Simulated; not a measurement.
# Ta2Sr4S8Pt2, r2SCAN: a self-consistent calculation at fixed positions

Program: an electronic-structure code (development build), plane waves with its own PAW datasets. The cell is a known structure type with other elements put in, at an estimated volume. It was generated, and needn't be a real material.

## Input

Lengths are in Å, energies in eV and positions fractional. Keys for the starting density, mixing and convergence are left out.

```yaml
crystal:
  lattice:
    - [-5.775396, 0.0, 0.0]
    - [2.887698, 0.0, 11.029164]
    - [2.887698, 6.427551, 0.0]
  atoms:
    - { symbol: Ta, position: [0.375, 0.75, 0.75] }
    - { symbol: Ta, position: [0.625, 0.25, 0.25] }
    - { symbol: Sr, position: [0.5559, 0.1118, 0.75] }
    - { symbol: Sr, position: [0.1941, 0.3882, 0.75] }
    - { symbol: Sr, position: [0.4441, 0.8882, 0.25] }
    - { symbol: Sr, position: [0.8059, 0.6118, 0.25] }
    - { symbol: S, position: [0.2528, 0.1334, 0.0434] }
    - { symbol: S, position: [0.8806, 0.1334, 0.4566] }
    - { symbol: S, position: [0.576, 0.3666, 0.4566] }
    - { symbol: S, position: [0.7906, 0.3666, 0.0434] }
    - { symbol: S, position: [0.7472, 0.8666, 0.9566] }
    - { symbol: S, position: [0.1194, 0.8666, 0.5434] }
    - { symbol: S, position: [0.424, 0.6334, 0.5434] }
    - { symbol: S, position: [0.2094, 0.6334, 0.9566] }
    - { symbol: Pt, position: [0.875, 0.75, 0.75] }
    - { symbol: Pt, position: [0.125, 0.25, 0.25] }
kpoints:
  mp_grid: { grid: [4, 2, 3], shift: [0.0, 0.5, 0.5] }
magnetization:
  spin_polarized: false
scf:
  occupations: { method: fermi_dirac }
  lower_state_search: "off"
hamiltonian:
  pseudopotentials: { kind: paw }
  xc: r2scan
basis:
  ecutwfc: 500
```

## Result

- Free energy: -66449.3115 eV per cell, -4153.0820 eV per atom (its zero depends on the PAW datasets)
- Energy extrapolated to zero smearing: -66449.1933 eV per cell
- Valence electrons: 150
- k-points at the start of the run: 12
- Spin: not polarised

Electrons near each atom are the smooth valence density's integral over a sphere (radii in Å: Ta 1.40, Sr 1.40, S 1.32, Pt 1.40). The spheres may overlap, only waves up to 11 Å⁻¹ are summed, and the values aren't ionic charges.

| Atom | Electrons |
|---|---|
| Ta 1 | 11.95 |
| Ta 2 | 11.95 |
| Sr 3 | 7.93 |
| Sr 4 | 7.92 |
| Sr 5 | 7.93 |
| Sr 6 | 7.92 |
| S 7 | 5.55 |
| S 8 | 5.55 |
| S 9 | 5.55 |
| S 10 | 5.55 |
| S 11 | 5.55 |
| S 12 | 5.55 |
| S 13 | 5.55 |
| S 14 | 5.55 |
| Pt 15 | 17.06 |
| Pt 16 | 17.06 |

Long-wave Fourier components of the smooth valence density, as its integral over the cell times exp(-iG·r), in electrons:

| h k l | d, Å | Re | Im |
|---|---|---|---|
| 0 1 1 | 5.553 | -40.0 | 0.00 |
| 0 1 -1 | 5.553 | 40.0 | 0.00 |
| 0 2 0 | 5.515 | -50.5 | 0.00 |
| 1 0 0 | 5.124 | -0.60 | 0.00 |
| 1 0 -1 | 5.124 | -0.60 | 0.00 |
| 1 -1 0 | 5.124 | -0.60 | 0.00 |
| 1 -1 -1 | 5.124 | 0.60 | 0.00 |
| 1 1 0 | 4.282 | -10.0 | 0.00 |
| 1 1 -1 | 4.282 | 10.0 | 0.00 |
| 1 -2 0 | 4.282 | -10.1 | 0.00 |
| 1 -2 -1 | 4.282 | -10.1 | 0.00 |
| 1 0 1 | 3.400 | 3.92 | 0.00 |
| 1 0 -2 | 3.400 | 3.92 | 0.00 |
| 1 -1 1 | 3.400 | -3.92 | 0.00 |

This state isn't known to be the ground state.
